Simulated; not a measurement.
# Li16Cl15S, r2SCAN: a self-consistent calculation at fixed positions

Program: an electronic-structure code (development build), plane waves with its own PAW datasets. The cell is a crystal's, with a point defect. It was generated, and needn't be a real material.

## Input

Lengths are in Å, energies in eV and positions fractional. Keys for the starting density, mixing and convergence are left out.

```yaml
crystal:
  lattice:
    - [-5.1230357, 5.1230357, 5.1230357]
    - [5.1230357, -5.1230357, 5.1230357]
    - [5.1230357, 5.1230357, -5.1230357]
  atoms:
    - { symbol: Li, position: [0.0, 0.0, 0.0] }
    - { symbol: Li, position: [0.0, 0.25, 0.75] }
    - { symbol: Li, position: [0.0, 0.5, 0.5] }
    - { symbol: Li, position: [0.0, 0.75, 0.25] }
    - { symbol: Li, position: [0.25, 0.0, 0.75] }
    - { symbol: Li, position: [0.25, 0.25, 0.5] }
    - { symbol: Li, position: [0.25, 0.5, 0.25] }
    - { symbol: Li, position: [0.25, 0.75, 0.0] }
    - { symbol: Li, position: [0.5, 0.0, 0.5] }
    - { symbol: Li, position: [0.5, 0.25, 0.25] }
    - { symbol: Li, position: [0.5, 0.5, 0.0] }
    - { symbol: Li, position: [0.5, 0.75, 0.75] }
    - { symbol: Li, position: [0.75, 0.0, 0.25] }
    - { symbol: Li, position: [0.75, 0.25, 0.0] }
    - { symbol: Li, position: [0.75, 0.5, 0.75] }
    - { symbol: Li, position: [0.75, 0.75, 0.5] }
    - { symbol: Cl, position: [0.5, 0.5, 0.5] }
    - { symbol: Cl, position: [0.5, 0.75, 0.25] }
    - { symbol: Cl, position: [0.5, 0.0, 0.0] }
    - { symbol: Cl, position: [0.5, 0.25, 0.75] }
    - { symbol: Cl, position: [0.75, 0.5, 0.25] }
    - { symbol: Cl, position: [0.75, 0.75, 0.0] }
    - { symbol: Cl, position: [0.75, 0.0, 0.75] }
    - { symbol: Cl, position: [0.75, 0.25, 0.5] }
    - { symbol: Cl, position: [0.0, 0.5, 0.0] }
    - { symbol: Cl, position: [0.0, 0.75, 0.75] }
    - { symbol: Cl, position: [0.0, 0.0, 0.5] }
    - { symbol: Cl, position: [0.0, 0.25, 0.25] }
    - { symbol: Cl, position: [0.25, 0.5, 0.75] }
    - { symbol: Cl, position: [0.25, 0.75, 0.5] }
    - { symbol: Cl, position: [0.25, 0.0, 0.25] }
    - { symbol: S, position: [0.25, 0.25, 0.0], spin: 1.0 }
kpoints:
  mp_grid: { grid: [3, 3, 3], shift: [0.0, 0.0, 0.0] }
magnetization:
  spin_polarized: true
scf:
  occupations: { method: fermi_dirac }
hamiltonian:
  pseudopotentials: { kind: paw }
  xc: r2scan
basis:
  ecutwfc: 500
```

## Result

- Free energy: -20503.4567 eV per cell, -640.7330 eV per atom (its zero depends on the PAW datasets)
- Energy extrapolated to zero smearing: -20503.4396 eV per cell
- Valence electrons: 159
- k-points at the start of the run: 14 (the crystal's symmetry wasn't imposed)
- Spin: collinear
- Total spin moment of the cell: about 1.0 μB

Electrons near each atom are the smooth valence density's integral over a sphere (radii in Å: Li 1.40, Cl 1.28, S 1.32). The spheres may overlap, only waves up to 11 Å⁻¹ are summed, and the values aren't ionic charges. The spin moments are the program's own, from other spheres that don't overlap.

| Atom | Electrons | Spin moment, μB |
|---|---|---|
| Li 1 | 2.65 | 0.02 |
| Li 2 | 2.68 | 0.00 |
| Li 3 | 2.64 | 0.00 |
| Li 4 | 2.64 | 0.00 |
| Li 5 | 2.68 | 0.00 |
| Li 6 | 2.64 | 0.00 |
| Li 7 | 2.68 | 0.00 |
| Li 8 | 2.64 | 0.00 |
| Li 9 | 2.64 | 0.00 |
| Li 10 | 2.68 | 0.00 |
| Li 11 | 2.65 | 0.02 |
| Li 12 | 2.64 | 0.00 |
| Li 13 | 2.64 | 0.00 |
| Li 14 | 2.64 | 0.00 |
| Li 15 | 2.64 | 0.00 |
| Li 16 | 2.64 | 0.00 |
| Cl 17 | 6.29 | 0.00 |
| Cl 18 | 6.28 | 0.01 |
| Cl 19 | 6.29 | 0.00 |
| Cl 20 | 6.28 | 0.01 |
| Cl 21 | 6.28 | 0.01 |
| Cl 22 | 6.29 | 0.00 |
| Cl 23 | 6.28 | 0.01 |
| Cl 24 | 6.29 | 0.00 |
| Cl 25 | 6.29 | 0.00 |
| Cl 26 | 6.28 | 0.01 |
| Cl 27 | 6.29 | 0.00 |
| Cl 28 | 6.28 | 0.01 |
| Cl 29 | 6.28 | 0.01 |
| Cl 30 | 6.29 | 0.00 |
| Cl 31 | 6.28 | 0.01 |
| S 32 | 5.17 | 0.56 |

Long-wave Fourier components of the smooth valence density, as its integral over the cell times exp(-iG·r), in electrons:

| h k l | d, Å | Re | Im |
|---|---|---|---|
| 0 0 1 | 7.245 | -1.01 | 0.00 |
| 0 1 0 | 7.245 | 0.00 | 0.99 |
| 0 1 -1 | 7.245 | 0.00 | 0.99 |
| 1 0 0 | 7.245 | 0.00 | 0.99 |
| 1 0 -1 | 7.245 | 0.00 | 0.99 |
| 1 -1 0 | 7.245 | -1.01 | 0.00 |
| 1 1 -1 | 5.123 | 0.82 | 0.00 |
| 1 -1 1 | 5.123 | -1.09 | 0.00 |
| 1 -1 -1 | 5.123 | -1.09 | 0.00 |
| 0 1 1 | 4.183 | 0.00 | 1.05 |
| 0 1 -2 | 4.183 | 0.00 | 1.05 |
| 1 0 1 | 4.183 | 0.00 | 1.05 |
| 1 0 -2 | 4.183 | 0.00 | 1.05 |
| 1 -2 0 | 4.183 | 0.00 | -1.05 |

This state isn't known to be the ground state.
